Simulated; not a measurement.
# Rh2YSi2, HSE06: a self-consistent calculation at fixed positions

Program: an electronic-structure code (development build), plane waves with its own PAW datasets. The cell is strained, with displaced atoms. It was generated, and needn't be a real material.

## Input

Lengths are in Å, energies in eV and positions fractional. Keys for the starting density, mixing and convergence are left out.

```yaml
crystal:
  lattice:
    - [0.050958, 4.036096, 0.010636]
    - [4.092839, 0.050958, 0.021303]
    - [2.045686, 2.03044, -5.225922]
  atoms:
    - { symbol: Rh, position: [0.747876, 0.193848, 0.535497], spin: 1.0 }
    - { symbol: Rh, position: [0.271671, 0.759352, 0.5109], spin: 1.0 }
    - { symbol: "Y", position: [0.027368, 0.003769, 0.002007] }
    - { symbol: Si, position: [0.373038, 0.399989, 0.271414] }
    - { symbol: Si, position: [0.602045, 0.623407, 0.753063] }
kpoints:
  mp_grid: { grid: [3, 3, 2], shift: [0, 0, 0] }
magnetization:
  spin_polarized: true
scf:
  occupations: { method: fermi_dirac }
hamiltonian:
  pseudopotentials: { kind: paw }
  xc: hse06
basis:
  ecutwfc: 420
```

## Result

The hybrid ran on the mesh above. Its free energy and density were then corrected to a 5×5×4 mesh, by adding the change that a PBE run showed between the two meshes.

- Free energy: -17938.8108 eV per cell, -3587.7622 eV per atom (its zero depends on the PAW datasets)
- Valence electrons: 53
- k-points at the start of the run: 10
- Spin: collinear
- Total spin moment of the cell: about 0.1 μB

Electrons near each atom are the smooth valence density's integral over a sphere (radii in Å: Rh 1.40, Y 1.40, Si 1.40). The spheres may overlap, only waves up to 11 Å⁻¹ are summed, and the values aren't ionic charges. The spin moments are the program's own, from other spheres that don't overlap.

| Atom | Electrons | Spin moment, μB |
|---|---|---|
| Rh 1 | 16.61 | 0.06 |
| Rh 2 | 16.64 | 0.06 |
| Y 3 | 8.75 | 0.00 |
| Si 4 | 3.64 | 0.00 |
| Si 5 | 3.97 | 0.00 |

Long-wave Fourier components of the smooth valence density, as its integral over the cell times exp(-iG·r), in electrons:

| h k l | d, Å | Re | Im |
|---|---|---|---|
| 0 0 1 | 5.242 | -20.7 | 4.13 |
| 0 1 0 | 3.825 | 9.02 | 0.83 |
| 0 1 1 | 3.799 | 1.19 | 0.08 |
| 1 0 0 | 3.772 | 1.86 | -1.23 |
| 1 0 1 | 3.760 | 4.19 | -1.21 |
| 1 1 1 | 2.910 | -13.7 | 0.07 |
| 1 -1 0 | 2.838 | -13.3 | 3.84 |
| 0 1 -1 | 2.671 | 0.32 | -1.63 |
| 1 0 -1 | 2.648 | 8.22 | -0.31 |
| 0 1 2 | 2.644 | 6.47 | -0.62 |
| 1 0 2 | 2.635 | 6.83 | -1.46 |
| 0 0 2 | 2.621 | 20.8 | -5.26 |
| 1 1 0 | 2.556 | 21.8 | 0.70 |
| 1 1 2 | 2.533 | 21.4 | -4.54 |

This state isn't known to be the ground state.
